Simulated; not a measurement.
# Fe3Sn3Ru6, BLYP: a self-consistent calculation at fixed positions

Program: an electronic-structure code (development build), plane waves with its own PAW datasets. The cell is a slab in vacuum. It was generated, and needn't be a real material.

## Input

Lengths are in Å, energies in eV and positions fractional. Keys for the starting density, mixing and convergence are left out.

```yaml
crystal:
  lattice:
    - [4.37125, 0.0, 0.0]
    - [2.234273, 3.670363, 0.0]
    - [0.0, 0.0, 26.78431043]
  atoms:
    - { symbol: Fe, position: [0.0468, 0.025897, 0.31734997] }
    - { symbol: Fe, position: [0.430423, 0.272627, 0.4506451] }
    - { symbol: Fe, position: [0.846155, 0.507129, 0.58664305] }
    - { symbol: Sn, position: [0.743043, 0.643171, 0.3847064] }
    - { symbol: Sn, position: [0.141329, 0.898075, 0.51700456] }
    - { symbol: Sn, position: [0.544683, 0.108243, 0.64862523] }
    - { symbol: Ru, position: [0.3924, 0.328582, 0.3543065] }
    - { symbol: Ru, position: [0.786806, 0.586791, 0.48302896] }
    - { symbol: Ru, position: [0.165114, 0.809115, 0.61471596] }
    - { symbol: Ru, position: [0.096949, 0.933703, 0.41750887] }
    - { symbol: Ru, position: [0.490743, 0.185265, 0.55154069] }
    - { symbol: Ru, position: [0.891462, 0.419707, 0.68265003] }
kpoints:
  mp_grid: { grid: [5, 5, 1], shift: [0.0, 0.5, 0.0] }
magnetization:
  spin_polarized: false
scf:
  occupations: { method: fermi_dirac, width: 0.0281 }
  lower_state_search: "off"
hamiltonian:
  pseudopotentials: { kind: paw }
  xc: blyp
efield:
  axis: 3
  dipole_correction: true
  amplitude: 0.171
basis:
  ecutwfc: 420
```

## Result

- Free energy: -66931.8380 eV per cell, -5577.6532 eV per atom (its zero depends on the PAW datasets)
- Energy extrapolated to zero smearing: -66931.8011 eV per cell
- Valence electrons: 186
- k-points at the start of the run: 13
- Spin: not polarised

Electrons near each atom are the smooth valence density's integral over a sphere (radii in Å: Fe 1.40, Sn 1.40, Ru 1.40). The spheres may overlap, only waves up to 11 Å⁻¹ are summed, and the values aren't ionic charges.

| Atom | Electrons |
|---|---|
| Fe 1 | 15.29 |
| Fe 2 | 15.89 |
| Fe 3 | 15.91 |
| Sn 4 | 12.75 |
| Sn 5 | 12.79 |
| Sn 6 | 12.73 |
| Ru 7 | 15.23 |
| Ru 8 | 15.35 |
| Ru 9 | 15.35 |
| Ru 10 | 15.37 |
| Ru 11 | 15.37 |
| Ru 12 | 15.02 |

Long-wave Fourier components of the smooth valence density, as its integral over the cell times exp(-iG·r), in electrons:

| h k l | d, Å | Re | Im |
|---|---|---|---|
| 0 0 1 | 26.784 | -141 | 0.15 |
| 0 0 2 | 13.392 | 43.8 | -0.16 |
| 0 0 3 | 8.928 | 27.3 | 0.18 |
| 0 0 4 | 6.696 | -34.5 | 0.04 |
| 0 0 5 | 5.357 | 4.28 | -1.51 |
| 0 0 6 | 4.464 | 14.4 | 4.57 |
| 0 0 7 | 3.826 | -4.61 | -7.51 |
| 1 1 0 | 3.778 | -0.49 | -1.83 |
| 1 1 1 | 3.741 | 8.26 | -14.8 |
| 1 1 -1 | 3.741 | -3.22 | 11.1 |
| 1 0 0 | 3.734 | 10.5 | 0.28 |
| 1 0 1 | 3.698 | -15.8 | 0.52 |
| 1 0 -1 | 3.698 | 9.96 | 0.20 |
| 0 1 0 | 3.670 | 1.08 | -11.6 |

This state isn't known to be the ground state.
